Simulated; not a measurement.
# As2Mn2Rb2, a composed functional: a self-consistent calculation at fixed positions

Program: an electronic-structure code (development build), plane waves with its own PAW datasets. The cell is strained, with displaced atoms. It was generated, and needn't be a real material.

## Input

Lengths are in Å, energies in eV and positions fractional. Keys for the starting density, mixing and convergence are left out.

```yaml
crystal:
  lattice:
    - [4.343332, -0.007535, 0.100667]
    - [-0.007535, 4.46902, -0.051546]
    - [0.184495, -0.094469, 8.289806]
  atoms:
    - { symbol: As, position: [0.000679, 0.509414, 0.183644] }
    - { symbol: As, position: [0.531627, 0.007352, 0.790882] }
    - { symbol: Mn, position: [0.961384, 0.980099, 0.996444], spin: 4.5 }
    - { symbol: Mn, position: [0.494705, 0.49406, 0.004651], spin: 4.5 }
    - { symbol: Rb, position: [0.004456, 0.48073, 0.653695] }
    - { symbol: Rb, position: [0.484093, 0.009316, 0.35498] }
kpoints:
  mp_grid: { grid: [4, 4, 2], shift: [0, 0, 0] }
magnetization:
  spin_polarized: true
scf:
  occupations: { method: fermi_dirac, width: 0.0743 }
hamiltonian:
  pseudopotentials: { kind: paw }
  xc: { exchange: pbesol, correlation: pbesol, exx: { coeff: 0.232 } }
basis:
  ecutwfc: 420
```

## Result

- Free energy: -23870.9170 eV per cell, -3978.4862 eV per atom (its zero depends on the PAW datasets)
- Energy extrapolated to zero smearing: -23870.9170 eV per cell
- Valence electrons: 78
- k-points at the start of the run: 20
- Spin: collinear
- Total spin moment of the cell: about 0.0 μB

Electrons near each atom are the smooth valence density's integral over a sphere (radii in Å: As 1.40, Mn 1.40, Rb 1.40). The spheres may overlap, only waves up to 11 Å⁻¹ are summed, and the values aren't ionic charges. The spin moments are the program's own, from other spheres that don't overlap.

| Atom | Electrons | Spin moment, μB |
|---|---|---|
| As 1 | 14.16 | 0.00 |
| As 2 | 14.10 | 0.00 |
| Mn 3 | 13.91 | 4.32 |
| Mn 4 | 13.91 | -4.30 |
| Rb 5 | 7.51 | 0.00 |
| Rb 6 | 7.48 | 0.00 |

Long-wave Fourier components of the smooth valence density, as its integral over the cell times exp(-iG·r), in electrons:

| h k l | d, Å | Re | Im |
|---|---|---|---|
| 0 0 1 | 8.282 | 28.3 | 0.95 |
| 0 1 0 | 4.468 | -0.05 | 0.17 |
| 1 0 0 | 4.340 | -0.07 | 4.18 |
| 0 0 2 | 4.141 | 1.72 | -3.00 |
| 0 1 -1 | 3.970 | -3.55 | -12.3 |
| 1 0 1 | 3.918 | -0.96 | -9.14 |
| 0 1 1 | 3.895 | -0.70 | 15.7 |
| 1 0 -1 | 3.774 | 4.32 | 15.8 |
| 1 -1 0 | 3.117 | -8.29 | 2.16 |
| 1 1 0 | 3.109 | -8.81 | 7.13 |
| 0 1 -2 | 3.072 | -2.05 | -20.7 |
| 1 0 2 | 3.066 | 0.22 | -19.0 |
| 0 1 2 | 3.003 | -1.28 | 22.5 |
| 1 -1 1 | 2.965 | 15.6 | 0.76 |

This state isn't known to be the ground state.
